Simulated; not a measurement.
# Ge2Ti6B, PBEsol: a self-consistent calculation at fixed positions

Program: an electronic-structure code (development build), plane waves with its own PAW datasets. The cell is a known structure type with other elements put in, at an estimated volume. It was generated, and needn't be a real material.

## Input

Lengths are in Å, energies in eV and positions fractional. Keys for the starting density, mixing and convergence are left out.

```yaml
crystal:
  lattice:
    - [3.469837, 6.009932, 0.0]
    - [-3.469837, 6.009932, 0.0]
    - [0.0, 0.0, 3.405516]
  atoms:
    - { symbol: Ge, position: [0.3333, 0.3334, 0.5] }
    - { symbol: Ge, position: [0.6667, 0.6666, 0.5] }
    - { symbol: Ti, position: [0.5996, 0.4004, 0.0] }
    - { symbol: Ti, position: [0.4004, 0.0, 0.0] }
    - { symbol: Ti, position: [0.0, 0.5996, 0.0] }
    - { symbol: Ti, position: [0.2418, 0.7582, 0.5] }
    - { symbol: Ti, position: [0.7582, 0.0, 0.5] }
    - { symbol: Ti, position: [0.0, 0.2418, 0.5] }
    - { symbol: B, position: [0.0, 0.0, 0.0] }
kpoints:
  mp_grid: { grid: [3, 3, 5], shift: [0.0, 0.0, 0.5] }
magnetization:
  spin_polarized: false
scf:
  occupations: { method: gaussian, width: 0.0551 }
  lower_state_search: "off"
hamiltonian:
  pseudopotentials: { kind: paw }
  xc: pbesol
basis:
  ecutwfc: 420
```

## Result

- Free energy: -23508.7304 eV per cell, -2612.0812 eV per atom (its zero depends on the PAW datasets)
- Energy extrapolated to zero smearing: -23508.7243 eV per cell
- Valence electrons: 103
- k-points at the start of the run: 12
- Spin: not polarised

Electrons near each atom are the smooth valence density's integral over a sphere (radii in Å: Ge 1.40, Ti 1.40, B 1.15). The spheres may overlap, only waves up to 11 Å⁻¹ are summed, and the values aren't ionic charges.

| Atom | Electrons |
|---|---|
| Ge 1 | 13.21 |
| Ge 2 | 13.21 |
| Ti 3 | 10.87 |
| Ti 4 | 10.87 |
| Ti 5 | 10.87 |
| Ti 6 | 11.02 |
| Ti 7 | 11.02 |
| Ti 8 | 11.02 |
| B 9 | 2.68 |

Long-wave Fourier components of the smooth valence density, as its integral over the cell times exp(-iG·r), in electrons:

| h k l | d, Å | Re | Im |
|---|---|---|---|
| 0 1 0 | 6.010 | -5.02 | 0.00 |
| 1 0 0 | 6.010 | -5.01 | 0.00 |
| 1 1 0 | 6.010 | -5.01 | 0.00 |
| 1 2 0 | 3.470 | 4.85 | -1.86 |
| 1 -1 0 | 3.470 | 4.85 | -1.86 |
| 2 1 0 | 3.470 | 4.85 | 1.86 |
| 0 0 1 | 3.405 | -19.1 | 0.00 |
| 0 2 0 | 3.005 | -3.64 | 0.00 |
| 2 0 0 | 3.005 | -3.66 | 0.00 |
| 2 2 0 | 3.005 | -3.66 | 0.00 |
| 0 1 1 | 2.963 | -1.44 | 0.00 |
| 0 1 -1 | 2.963 | -1.44 | 0.00 |
| 1 0 1 | 2.963 | -1.45 | 0.00 |
| 1 0 -1 | 2.963 | -1.45 | 0.00 |

This state isn't known to be the ground state.
